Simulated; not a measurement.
# Ca2Mg4Sb4, a composed functional: a self-consistent calculation at fixed positions

Program: an electronic-structure code (development build), plane waves with its own PAW datasets. The cell is a known structure type with other elements put in, at an estimated volume, with no exact symmetry. It was generated, and needn't be a real material.

## Input

Lengths are in Å, energies in eV and positions fractional. Keys for the starting density, mixing and convergence are left out.

```yaml
crystal:
  lattice:
    - [7.20869042, 4.10877602, -0.00600941]
    - [-2.42712643, 4.15074225, 0.00631033]
    - [4.80788942, -0.01491542, 7.80929771]
  atoms:
    - { symbol: Ca, position: [0.000161, 0.974117, 0.999992] }
    - { symbol: Ca, position: [0.497466, 0.513994, 0.016584] }
    - { symbol: Mg, position: [0.323563, 0.332403, 0.651721] }
    - { symbol: Mg, position: [0.870488, 0.808713, 0.632658] }
    - { symbol: Mg, position: [0.135914, 0.227055, 0.38143] }
    - { symbol: Mg, position: [0.669741, 0.690337, 0.334012] }
    - { symbol: Sb, position: [0.020037, 0.568951, 0.233735] }
    - { symbol: Sb, position: [0.550656, 0.139613, 0.237973] }
    - { symbol: Sb, position: [0.448463, 0.87117, 0.75406] }
    - { symbol: Sb, position: [0.971401, 0.360341, 0.76408] }
kpoints:
  mp_grid: { grid: [3, 4, 3], shift: [0.5, 0.0, 0.5] }
magnetization:
  spin_polarized: false
scf:
  occupations: { method: fermi_dirac }
  lower_state_search: "off"
hamiltonian:
  pseudopotentials: { kind: paw }
  xc: { exchange: { b88: 0.3, pbe: 0.7 }, correlation: lyp }
basis:
  ecutwfc: 420
```

## Result

- Free energy: -37293.7779 eV per cell, -3729.3778 eV per atom (its zero depends on the PAW datasets)
- Energy extrapolated to zero smearing: -37293.7767 eV per cell
- Valence electrons: 120
- k-points at the start of the run: 19
- Spin: not polarised

Electrons near each atom are the smooth valence density's integral over a sphere (radii in Å: Ca 1.40, Mg 1.40, Sb 1.40). The spheres may overlap, only waves up to 11 Å⁻¹ are summed, and the values aren't ionic charges.

| Atom | Electrons |
|---|---|
| Ca 1 | 8.39 |
| Ca 2 | 8.32 |
| Mg 3 | 8.90 |
| Mg 4 | 8.77 |
| Mg 5 | 8.79 |
| Mg 6 | 8.91 |
| Sb 7 | 13.28 |
| Sb 8 | 13.25 |
| Sb 9 | 13.20 |
| Sb 10 | 13.30 |

Long-wave Fourier components of the smooth valence density, as the integral over the cell of the density times exp(-iG·r), in electrons:

| h k l | d, Å | Re | Im |
|---|---|---|---|
| 0 0 1 | 7.815 | -1.40 | -0.71 |
| 1 0 0 | 7.333 | 4.78 | 0.06 |
| 1 0 1 | 7.324 | 5.75 | 3.20 |
| 0 1 0 | 4.599 | -5.55 | -2.80 |
| 0 1 -1 | 4.592 | 2.41 | -3.02 |
| 1 0 -1 | 4.415 | -9.91 | -0.38 |
| 1 0 2 | 4.410 | 1.52 | -0.76 |
| 1 -1 1 | 4.180 | -23.7 | -0.84 |
| 2 0 1 | 4.149 | -19.6 | -0.89 |
| 1 1 0 | 4.140 | -28.3 | -1.32 |
| 0 0 2 | 3.908 | -36.1 | -3.37 |
| 1 -1 0 | 3.691 | 5.54 | 5.17 |
| 1 -1 2 | 3.681 | 31.6 | -4.45 |
| 2 0 0 | 3.666 | 39.2 | 1.03 |

This state isn't known to be the ground state.
